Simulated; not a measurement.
# YOsS2, revPBE with spin-orbit coupling: a self-consistent calculation at fixed positions

Program: an electronic-structure code (development build), plane waves with its own PAW datasets. The cell is a known structure type with other elements put in, at an estimated volume. It was generated, and needn't be a real material.

## Input

Lengths are in Å, energies in eV and positions fractional. Keys for the starting density, mixing and convergence are left out.

```yaml
crystal:
  lattice:
    - [3.68509011, 0.0, 0.0]
    - [-1.84254455, 3.19138774, 0.0]
    - [-1.84254455, 1.06379591, 6.93291499]
  atoms:
    - { symbol: "Y", position: [0.5, 0.5, 0.5] }
    - { symbol: Os, position: [0.0, 0.0, 0.0], spin: 2, spin_axis: [-0.25407, 0.14669, 0.956] }
    - { symbol: S, position: [0.2309, 0.7691, 0.6927] }
    - { symbol: S, position: [0.7691, 0.2309, 0.3073] }
kpoints:
  mp_grid: { grid: [6, 6, 3], shift: [0.0, 0.0, 0.5] }
magnetization:
  noncollinear: true
  spin_orbit: true
scf:
  occupations: { method: fermi_dirac }
hamiltonian:
  pseudopotentials: { kind: paw_fr }
  xc: revpbe
basis:
  ecutwfc: 420
```

## Result

- Free energy: -17085.2576 eV per cell, -4271.3144 eV per atom (its zero depends on the PAW datasets)
- Energy extrapolated to zero smearing: -17085.2154 eV per cell
- Valence electrons: 39
- k-points at the start of the run: 56
- Spin: spinor wavefunctions
- Total spin moment of the cell: about (0.0, 0.0, 2.9) μB

Electrons near each atom are the smooth valence density's integral over a sphere (radii in Å: Y 1.40, Os 1.40, S 1.32). The spheres may overlap, only waves up to 11 Å⁻¹ are summed, and the values aren't ionic charges. The spin moments are the program's own, under a smooth weight round each atom that overlaps its neighbours', so an atom can show some of a neighbour's spin and they needn't add up to the total.

| Atom | Electrons | Spin moment (x, y, z), μB |
|---|---|---|
| Y 1 | 9.32 | 0.00, 0.00, 0.05 |
| Os 2 | 14.10 | 0.00, 0.00, 1.95 |
| S 3 | 5.54 | 0.00, 0.00, 0.10 |
| S 4 | 5.54 | 0.00, 0.00, 0.10 |

Long-wave Fourier components of the smooth valence density, as its integral over the cell times exp(-iG·r), in electrons:

| h k l | d, Å | Re | Im |
|---|---|---|---|
| 0 0 1 | 6.933 | 1.28 | 0.00 |
| 0 0 2 | 3.466 | 11.7 | 0.00 |
| 0 1 0 | 3.155 | 4.56 | 0.00 |
| 1 0 0 | 3.155 | 4.56 | 0.00 |
| 1 -1 -1 | 3.155 | 4.56 | 0.00 |
| 0 1 1 | 3.051 | 9.20 | 0.00 |
| 1 0 -1 | 3.051 | 9.20 | 0.00 |
| 1 -1 0 | 3.051 | 9.20 | 0.00 |
| 0 1 -1 | 2.720 | 16.7 | 0.00 |
| 1 0 1 | 2.720 | 16.7 | 0.00 |
| 1 -1 -2 | 2.720 | 16.7 | 0.00 |
| 0 1 2 | 2.532 | 5.42 | 0.00 |
| 1 0 -2 | 2.532 | 5.42 | 0.00 |
| 1 -1 1 | 2.532 | 5.42 | 0.00 |

This state isn't known to be the ground state.
